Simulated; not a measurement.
# O3VCu, revPBE: a self-consistent calculation at fixed positions

Program: an electronic-structure code (development build), plane waves with its own PAW datasets. The cell matches entry 1526340 of the Crystallography Open Database, at 0.996 times its volume per atom.

## Input

Lengths are in Å, energies in eV and positions fractional. Keys for the starting density, mixing and convergence are left out.

```yaml
crystal:
  lattice:
    - [4.95844349, 0.0, 0.0]
    - [2.37119587, 4.8466423, 0.0]
    - [-2.40327604, 1.14526801, 4.12478857]
  atoms:
    - { symbol: O, position: [0.3546, 0.2248, 0.9717] }
    - { symbol: V, position: [0.2087, 0.9368, 0.852] }
    - { symbol: O, position: [0.0112, 0.7636, 0.5628] }
    - { symbol: O, position: [0.2734, 0.7679, 0.2073] }
    - { symbol: Cu, position: [0.2214, 0.429, 0.3612] }
kpoints:
  mp_grid: { grid: [5, 4, 5], shift: [0.5, 0.0, 0.5] }
magnetization:
  spin_polarized: false
scf:
  occupations: { method: fermi_dirac, width: 0.0135 }
  lower_state_search: "off"
hamiltonian:
  pseudopotentials: { kind: paw }
  xc: revpbe
basis:
  ecutwfc: 420
```

## Result

- Free energy: -11246.6685 eV per cell, -2249.3337 eV per atom (its zero depends on the PAW datasets)
- Energy extrapolated to zero smearing: -11246.6685 eV per cell
- Valence electrons: 50
- k-points at the start of the run: 51
- Spin: not polarised

Electrons near each atom are the smooth valence density's integral over a sphere (radii in Å: O 0.95, V 1.40, Cu 1.40). The spheres may overlap, only waves up to 11 Å⁻¹ are summed, and the values aren't ionic charges.

| Atom | Electrons |
|---|---|
| O 1 | 5.44 |
| V 2 | 12.77 |
| O 3 | 5.54 |
| O 4 | 5.54 |
| Cu 5 | 17.97 |

Long-wave Fourier components of the smooth valence density, as the integral over the cell of the density times exp(-iG·r), in electrons:

| h k l | d, Å | Re | Im |
|---|---|---|---|
| 0 1 0 | 4.670 | -3.66 | 2.20 |
| 0 0 1 | 4.125 | -2.85 | -6.75 |
| 1 0 -1 | 4.085 | 0.21 | -2.59 |
| 1 1 0 | 4.085 | -2.33 | 11.9 |
| 1 0 0 | 3.742 | 6.46 | -33.9 |
| 1 1 -1 | 3.622 | -6.36 | -21.2 |
| 0 1 1 | 3.607 | 10.3 | 15.4 |
| 0 1 -1 | 2.748 | 16.7 | -16.2 |
| 1 -1 -1 | 2.719 | -20.1 | -13.2 |
| 1 2 0 | 2.671 | 17.4 | -1.52 |
| 1 1 1 | 2.491 | 14.7 | -6.74 |
| 2 1 -1 | 2.478 | -13.2 | -4.30 |
| 1 0 -2 | 2.454 | -18.1 | 3.51 |
| 1 -1 0 | 2.393 | 1.32 | -0.77 |

This state isn't known to be the ground state.
